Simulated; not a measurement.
# MnO2Li, a composed functional: a self-consistent calculation at fixed positions

Program: an electronic-structure code (development build), plane waves with its own PAW datasets. The cell is a known structure type with other elements put in, at an estimated volume. It was generated, and needn't be a real material.

## Input

Lengths are in Å, energies in eV and positions fractional. Keys for the starting density, mixing and convergence are left out.

```yaml
crystal:
  lattice:
    - [2.87832888, 0.0, 0.0]
    - [-1.43916444, 2.49271129, 0.0]
    - [-1.43916444, 0.83090342, 4.99568006]
  atoms:
    - { symbol: Mn, position: [0.5, 0.5, 0.5], spin: 4.5 }
    - { symbol: O, position: [0.2418, 0.7582, 0.7254] }
    - { symbol: O, position: [0.7582, 0.2418, 0.2746] }
    - { symbol: Li, position: [0.0, 0.0, 0.0] }
kpoints:
  mp_grid: { grid: [4, 4, 2], shift: [0, 0, 0] }
magnetization:
  spin_polarized: true
scf:
  occupations: { method: cold, width: 0.0159 }
hamiltonian:
  pseudopotentials: { kind: paw }
  xc: { preset: r2scan0, exx: 0.08 }
basis:
  ecutwfc: 500
```

## Result

The hybrid ran on the mesh above. Its free energy and density were then corrected to a 7×7×4 mesh, by adding the change that an r2SCAN run showed between the two meshes.

- Free energy: -5248.5086 eV per cell, -1312.1271 eV per atom (its zero depends on the PAW datasets)
- Valence electrons: 30
- Spin: collinear
- Total spin moment of the cell: about 4.0 μB

Electrons near each atom are the smooth valence density's integral over a sphere (radii in Å: Mn 1.40, O 0.95, Li 1.40). The spheres may overlap, only waves up to 11 Å⁻¹ are summed, and the values aren't ionic charges. The spin moments are the program's own, from other spheres that don't overlap.

| Atom | Electrons | Spin moment, μB |
|---|---|---|
| Mn 1 | 15.07 | 3.41 |
| O 2 | 5.78 | 0.07 |
| O 3 | 5.78 | 0.07 |
| Li 4 | 3.18 | 0.01 |

Long-wave Fourier components of the smooth valence density, as its integral over the cell times exp(-iG·r), in electrons:

| h k l | d, Å | Re | Im |
|---|---|---|---|
| 0 0 1 | 4.996 | -12.0 | 0.00 |
| 0 0 2 | 2.498 | 3.29 | 0.00 |
| 1 0 0 | 2.459 | -6.91 | 0.00 |
| 1 -1 -1 | 2.459 | -6.92 | 0.00 |
| 0 1 0 | 2.459 | -6.87 | 0.00 |
| 1 0 -1 | 2.365 | 2.93 | 0.00 |
| 1 -1 0 | 2.365 | 2.92 | 0.00 |
| 0 1 1 | 2.365 | 2.93 | 0.00 |
| 0 1 -1 | 2.075 | 15.5 | 0.00 |
| 1 0 1 | 2.075 | 15.6 | 0.00 |
| 1 -1 -2 | 2.075 | 15.7 | 0.00 |
| 1 -1 1 | 1.917 | -4.26 | 0.00 |
| 0 1 2 | 1.917 | -4.30 | 0.00 |
| 1 0 -2 | 1.917 | -4.27 | 0.00 |

This state isn't known to be the ground state.
